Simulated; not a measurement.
# F6SnCu, r2SCAN: a self-consistent calculation at fixed positions

Program: an electronic-structure code (development build), plane waves with its own PAW datasets. The cell matches entry 8103869 of the Crystallography Open Database, at 0.964 times its volume per atom.

## Input

Lengths are in Å, energies in eV and positions fractional. Keys for the starting density, mixing and convergence are left out.

```yaml
crystal:
  lattice:
    - [5.43689029, 0.0, 0.0]
    - [-2.23706843, 4.52041415, 0.0]
    - [-0.2286201, -3.03237789, 4.21783337]
  atoms:
    - { symbol: F, position: [0.748, 0.118, 0.871] }
    - { symbol: F, position: [0.252, 0.882, 0.129] }
    - { symbol: F, position: [0.737, 0.876, 0.266] }
    - { symbol: F, position: [0.263, 0.124, 0.734] }
    - { symbol: Sn, position: [0.5, 0.0, 0.5] }
    - { symbol: Cu, position: [0.0, 0.0, 0.0] }
    - { symbol: F, position: [0.25, 0.497, 0.364] }
    - { symbol: F, position: [0.75, 0.503, 0.636] }
kpoints:
  mp_grid: { grid: [4, 5, 4], shift: [0.5, 0.0, 0.5] }
magnetization:
  spin_polarized: true
scf:
  occupations: { method: fermi_dirac, width: 0.0185 }
hamiltonian:
  pseudopotentials: { kind: paw }
  xc: r2scan
basis:
  ecutwfc: 500
```

## Result

- Free energy: -17529.8966 eV per cell, -2191.2371 eV per atom (its zero depends on the PAW datasets)
- Energy extrapolated to zero smearing: -17529.8966 eV per cell
- Valence electrons: 75
- k-points at the start of the run: 40
- Spin: collinear
- Total spin moment of the cell: about 1.0 μB

Electrons near each atom are the smooth valence density's integral over a sphere (radii in Å: F 0.96, Sn 1.40, Cu 1.40). The spheres may overlap, only waves up to 11 Å⁻¹ are summed, and the values aren't ionic charges. The spin moments are the program's own, from other spheres that don't overlap.

| Atom | Electrons | Spin moment, μB |
|---|---|---|
| F 1 | 6.79 | 0.04 |
| F 2 | 6.79 | 0.04 |
| F 3 | 6.80 | 0.00 |
| F 4 | 6.80 | 0.00 |
| Sn 5 | 13.16 | 0.00 |
| Cu 6 | 18.84 | 0.81 |
| F 7 | 6.80 | 0.04 |
| F 8 | 6.80 | 0.04 |

Long-wave Fourier components of the smooth valence density, as its integral over the cell times exp(-iG·r), in electrons:

| h k l | d, Å | Re | Im |
|---|---|---|---|
| 1 0 0 | 4.574 | 4.88 | 0.00 |
| 0 1 -1 | 4.263 | 5.09 | 0.00 |
| 0 0 1 | 4.218 | 5.30 | 0.00 |
| 1 -1 0 | 4.160 | 5.92 | 0.00 |
| 1 0 -1 | 3.828 | 30.8 | 0.00 |
| 0 1 0 | 3.670 | 30.0 | 0.00 |
| 1 -1 1 | 3.668 | 29.9 | 0.00 |
| 1 1 -1 | 2.759 | 18.0 | 0.00 |
| 2 -1 0 | 2.703 | 15.4 | 0.00 |
| 1 0 1 | 2.675 | 15.9 | 0.00 |
| 0 1 -2 | 2.597 | 8.96 | 0.00 |
| 1 -1 -1 | 2.551 | 5.02 | 0.00 |
| 1 -2 1 | 2.521 | 5.64 | 0.00 |
| 2 0 -1 | 2.384 | 8.24 | 0.00 |

This state isn't known to be the ground state.
